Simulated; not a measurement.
# Co20Ga20, a composed functional: a self-consistent calculation at fixed positions

Program: an electronic-structure code (development build), plane waves with its own PAW datasets. The cell is a slab in vacuum. It was generated, and needn't be a real material.

## Input

Lengths are in Å, energies in eV and positions fractional. Keys for the starting density, mixing and convergence are left out.

```yaml
crystal:
  lattice:
    - [6.098123, 0.0, 0.0]
    - [-0.025561, -4.264581, 0.0]
    - [0.0, 0.0, 29.009319]
  atoms:
    - { symbol: Co, position: [0.502012, 0.744845, 0.036865] }
    - { symbol: Co, position: [0.994995, 0.261344, 0.109444] }
    - { symbol: Co, position: [0.519088, 0.745662, 0.185823] }
    - { symbol: Co, position: [0.004499, 0.259307, 0.262385] }
    - { symbol: Co, position: [0.524822, 0.757597, 0.331541] }
    - { symbol: Co, position: [0.022169, 0.262495, 0.409021] }
    - { symbol: Co, position: [0.525776, 0.740297, 0.481808] }
    - { symbol: Co, position: [0.016633, 0.270971, 0.556152] }
    - { symbol: Co, position: [0.540265, 0.767108, 0.625854] }
    - { symbol: Co, position: [0.052122, 0.258147, 0.703295] }
    - { symbol: Co, position: [0.997775, 0.739311, 0.037241] }
    - { symbol: Co, position: [0.499645, 0.261821, 0.11302] }
    - { symbol: Co, position: [0.006118, 0.742516, 0.186116] }
    - { symbol: Co, position: [0.515828, 0.262623, 0.26025] }
    - { symbol: Co, position: [0.014454, 0.759899, 0.334106] }
    - { symbol: Co, position: [0.526826, 0.26004, 0.408725] }
    - { symbol: Co, position: [0.037488, 0.759799, 0.482639] }
    - { symbol: Co, position: [0.526862, 0.277366, 0.555114] }
    - { symbol: Co, position: [0.040011, 0.752517, 0.626292] }
    - { symbol: Co, position: [0.56345, 0.263757, 0.705518] }
    - { symbol: Ga, position: [0.749921, 0.241886, 0.038983] }
    - { symbol: Ga, position: [0.270004, 0.766344, 0.113036] }
    - { symbol: Ga, position: [0.75405, 0.245447, 0.185348] }
    - { symbol: Ga, position: [0.263306, 0.757851, 0.259603] }
    - { symbol: Ga, position: [0.770955, 0.252636, 0.333239] }
    - { symbol: Ga, position: [0.272589, 0.755648, 0.407257] }
    - { symbol: Ga, position: [0.786403, 0.263164, 0.479942] }
    - { symbol: Ga, position: [0.26988, 0.777649, 0.555113] }
    - { symbol: Ga, position: [0.799083, 0.246712, 0.631656] }
    - { symbol: Ga, position: [0.299837, 0.758891, 0.704935] }
    - { symbol: Ga, position: [0.25381, 0.25855, 0.035444] }
    - { symbol: Ga, position: [0.755841, 0.759186, 0.106382] }
    - { symbol: Ga, position: [0.273252, 0.25409, 0.184092] }
    - { symbol: Ga, position: [0.784225, 0.765435, 0.261171] }
    - { symbol: Ga, position: [0.274746, 0.246298, 0.332529] }
    - { symbol: Ga, position: [0.7856, 0.735839, 0.405674] }
    - { symbol: Ga, position: [0.286797, 0.25567, 0.481544] }
    - { symbol: Ga, position: [0.784962, 0.761711, 0.559544] }
    - { symbol: Ga, position: [0.287755, 0.253587, 0.627816] }
    - { symbol: Ga, position: [0.797006, 0.755191, 0.703154] }
kpoints:
  mp_grid: { grid: [3, 4, 1], shift: [0.5, 0.5, 0.0] }
magnetization:
  spin_polarized: false
scf:
  occupations: { method: fermi_dirac }
  lower_state_search: "off"
hamiltonian:
  pseudopotentials: { kind: paw }
  xc: { exchange: r2scan, correlation: pbesol }
basis:
  ecutwfc: 500
```

## Result

- Free energy: -178612.6768 eV per cell, -4465.3169 eV per atom (its zero depends on the PAW datasets)
- Energy extrapolated to zero smearing: -178612.1847 eV per cell
- Valence electrons: 600
- k-points at the start of the run: 6
- Spin: not polarised

Electrons near each atom are the smooth valence density's integral over a sphere (radii in Å: Co 1.39, Ga 1.40). The spheres may overlap, only waves up to 11 Å⁻¹ are summed, and the values aren't ionic charges.

| Atom | Electrons |
|---|---|
| Co 1 | 16.44 |
| Co 2 | 16.57 |
| Co 3 | 16.64 |
| Co 4 | 16.64 |
| Co 5 | 16.63 |
| Co 6 | 16.66 |
| Co 7 | 16.57 |
| Co 8 | 16.68 |
| Co 9 | 16.63 |
| Co 10 | 16.42 |
| Co 11 | 16.40 |
| Co 12 | 16.70 |
| Co 13 | 16.57 |
| Co 14 | 16.62 |
| Co 15 | 16.69 |
| Co 16 | 16.62 |
| Co 17 | 16.63 |
| Co 18 | 16.59 |
| Co 19 | 16.70 |
| Co 20 | 16.37 |
| Ga 21 | 12.06 |
| Ga 22 | 12.12 |
| Ga 23 | 12.17 |
| Ga 24 | 12.12 |
| Ga 25 | 12.19 |
| Ga 26 | 12.13 |
| Ga 27 | 12.17 |
| Ga 28 | 12.21 |
| Ga 29 | 12.16 |
| Ga 30 | 11.92 |
| Ga 31 | 11.97 |
| Ga 32 | 12.16 |
| Ga 33 | 12.09 |
| Ga 34 | 12.20 |
| Ga 35 | 12.12 |
| Ga 36 | 12.12 |
| Ga 37 | 12.17 |
| Ga 38 | 12.21 |
| Ga 39 | 12.14 |
| Ga 40 | 11.99 |

Long-wave Fourier components of the smooth valence density, as its integral over the cell times exp(-iG·r), in electrons:

| h k l | d, Å | Re | Im |
|---|---|---|---|
| 0 0 1 | 29.009 | -130 | -137 |
| 0 0 2 | 14.505 | 8.85 | -130 |
| 0 0 3 | 9.670 | 45.0 | -35.4 |
| 0 0 4 | 7.252 | -7.58 | -7.27 |
| 1 0 0 | 6.098 | 1.80 | 5.21 |
| 1 0 1 | 5.968 | -2.27 | 2.88 |
| 1 0 -1 | 5.968 | -6.35 | -0.65 |
| 0 0 5 | 5.802 | -28.1 | -36.7 |
| 1 0 2 | 5.621 | 2.50 | -2.24 |
| 1 0 -2 | 5.621 | -0.87 | -5.02 |
| 1 0 3 | 5.158 | 5.74 | 6.17 |
| 1 0 -3 | 5.158 | 3.93 | 2.42 |
| 0 0 6 | 4.835 | 2.56 | -46.6 |
| 1 0 4 | 4.667 | 1.04 | -4.49 |

This state isn't known to be the ground state.
